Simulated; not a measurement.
# NiCr2Se4, PBE0: a self-consistent calculation at fixed positions

Program: an electronic-structure code (development build), plane waves with its own PAW datasets. The cell is a known structure type with other elements put in, at an estimated volume. It was generated, and needn't be a real material.

## Input

Lengths are in Å, energies in eV and positions fractional. Keys for the starting density, mixing and convergence are left out.

```yaml
crystal:
  lattice:
    - [0.0, 3.553316, 0.0]
    - [6.171549, 0.0, 0.0]
    - [-2.979726, 1.776658, -5.786149]
  atoms:
    - { symbol: Ni, position: [0.5, 0.5, 0.0] }
    - { symbol: Cr, position: [0.242, 0.7673, 0.516] }
    - { symbol: Cr, position: [0.758, 0.2327, 0.484] }
    - { symbol: Se, position: [0.87, 0.478, 0.26] }
    - { symbol: Se, position: [0.13, 0.522, 0.74] }
    - { symbol: Se, position: [0.381, 0.942, 0.238] }
    - { symbol: Se, position: [0.619, 0.058, 0.762] }
kpoints:
  mp_grid: { grid: [4, 2, 2], shift: [0, 0, 0] }
magnetization:
  spin_polarized: false
scf:
  occupations: { method: fermi_dirac }
hamiltonian:
  pseudopotentials: { kind: paw }
  xc: pbe0
basis:
  ecutwfc: 420
```

## Result

The hybrid ran on the mesh above. Its free energy and density were then corrected to a 5×4×3 mesh, by adding the change that a PBE run showed between the two meshes.

- Free energy: -34472.3971 eV per cell, -4924.6282 eV per atom (its zero depends on the PAW datasets)
- Valence electrons: 110
- k-points at the start of the run: 12
- Spin: not polarised

Electrons near each atom are the smooth valence density's integral over a sphere (radii in Å: Ni 1.38, Cr 1.40, Se 1.40). The spheres may overlap, only waves up to 11 Å⁻¹ are summed, and the values aren't ionic charges.

| Atom | Electrons |
|---|---|
| Ni 1 | 17.71 |
| Cr 2 | 13.36 |
| Cr 3 | 13.36 |
| Se 4 | 15.14 |
| Se 5 | 15.14 |
| Se 6 | 15.11 |
| Se 7 | 15.11 |

Long-wave Fourier components of the smooth valence density, as its integral over the cell times exp(-iG·r), in electrons:

| h k l | d, Å | Re | Im |
|---|---|---|---|
| 0 0 1 | 5.786 | -7.64 | 0.00 |
| 0 1 0 | 5.487 | -15.2 | 0.00 |
| 0 1 -1 | 5.404 | -18.9 | 0.00 |
| 1 0 0 | 3.397 | -14.5 | 0.00 |
| 1 0 1 | 3.397 | -14.5 | 0.00 |
| 0 1 1 | 3.298 | -10.2 | 0.00 |
| 0 1 -2 | 3.244 | -16.1 | 0.00 |
| 0 2 -1 | 3.085 | 11.8 | 0.00 |
| 1 1 0 | 3.079 | 10.2 | 0.00 |
| 1 -1 1 | 3.079 | 10.2 | 0.00 |
| 0 0 2 | 2.893 | -10.7 | 0.00 |
| 0 2 0 | 2.743 | 30.9 | 0.00 |
| 1 1 1 | 2.729 | -38.8 | 0.00 |
| 1 -1 0 | 2.729 | -38.9 | 0.00 |

This state isn't known to be the ground state.
